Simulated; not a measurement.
# Al2Si2O7, r2SCAN: a self-consistent calculation at fixed positions

Program: an electronic-structure code (development build), plane waves with its own PAW datasets. The cell is a known structure type with other elements put in, at an estimated volume. It was generated, and needn't be a real material.

## Input

Lengths are in Å, energies in eV and positions fractional. Keys for the starting density, mixing and convergence are left out.

```yaml
crystal:
  lattice:
    - [3.09792, 4.022714, 0.0]
    - [3.09792, -4.022714, 0.0]
    - [0.985612, 0.0, -4.289651]
  atoms:
    - { symbol: Al, position: [0.30771, 0.69229, 0.0] }
    - { symbol: Al, position: [0.69229, 0.30771, 0.0] }
    - { symbol: Si, position: [0.2203, 0.2203, 0.5899] }
    - { symbol: Si, position: [0.7797, 0.7797, 0.4101] }
    - { symbol: O, position: [0.0, 0.0, 0.5] }
    - { symbol: O, position: [0.3902, 0.3902, 0.2823] }
    - { symbol: O, position: [0.6098, 0.6098, 0.7177] }
    - { symbol: O, position: [0.3912, 0.0784, 0.7817] }
    - { symbol: O, position: [0.9216, 0.6088, 0.2183] }
    - { symbol: O, position: [0.6088, 0.9216, 0.2183] }
    - { symbol: O, position: [0.0784, 0.3912, 0.7817] }
kpoints:
  mp_grid: { grid: [4, 4, 4], shift: [0.5, 0.5, 0.5] }
magnetization:
  spin_polarized: false
scf:
  occupations: { method: fermi_dirac }
  lower_state_search: "off"
hamiltonian:
  pseudopotentials: { kind: paw }
  xc: r2scan
basis:
  ecutwfc: 500
```

## Result

- Free energy: -6352.1175 eV per cell, -577.4652 eV per atom (its zero depends on the PAW datasets)
- Energy extrapolated to zero smearing: -6352.1175 eV per cell
- Valence electrons: 56
- k-points at the start of the run: 20
- Spin: not polarised

Electrons near each atom are the smooth valence density's integral over a sphere (radii in Å: Al 1.40, Si 1.40, O 0.95). The spheres may overlap, only waves up to 11 Å⁻¹ are summed, and the values aren't ionic charges.

| Atom | Electrons |
|---|---|
| Al 1 | 2.66 |
| Al 2 | 2.66 |
| Si 3 | 9.46 |
| Si 4 | 9.46 |
| O 5 | 6.23 |
| O 6 | 6.05 |
| O 7 | 6.05 |
| O 8 | 6.00 |
| O 9 | 6.00 |
| O 10 | 6.00 |
| O 11 | 6.00 |

Long-wave Fourier components of the smooth valence density, as the integral over the cell of the density times exp(-iG·r), in electrons:

| h k l | d, Å | Re | Im |
|---|---|---|---|
| 0 1 0 | 4.830 | -1.96 | 0.00 |
| 1 0 0 | 4.830 | -1.96 | 0.00 |
| 0 0 1 | 4.290 | -4.27 | 0.00 |
| 1 -1 0 | 4.023 | 9.76 | 0.00 |
| 0 1 1 | 3.537 | 1.81 | 0.00 |
| 1 0 1 | 3.537 | 1.81 | 0.00 |
| 1 1 0 | 3.019 | -12.9 | 0.00 |
| 0 1 -1 | 2.955 | -8.56 | 0.00 |
| 1 0 -1 | 2.955 | -8.56 | 0.00 |
| 1 -1 1 | 2.934 | -9.65 | 0.00 |
| 1 -1 -1 | 2.934 | -9.65 | 0.00 |
| 1 1 1 | 2.779 | 5.49 | 0.00 |
| 1 -2 0 | 2.451 | -3.26 | 0.00 |
| 2 -1 0 | 2.451 | -3.26 | 0.00 |

This state isn't known to be the ground state.
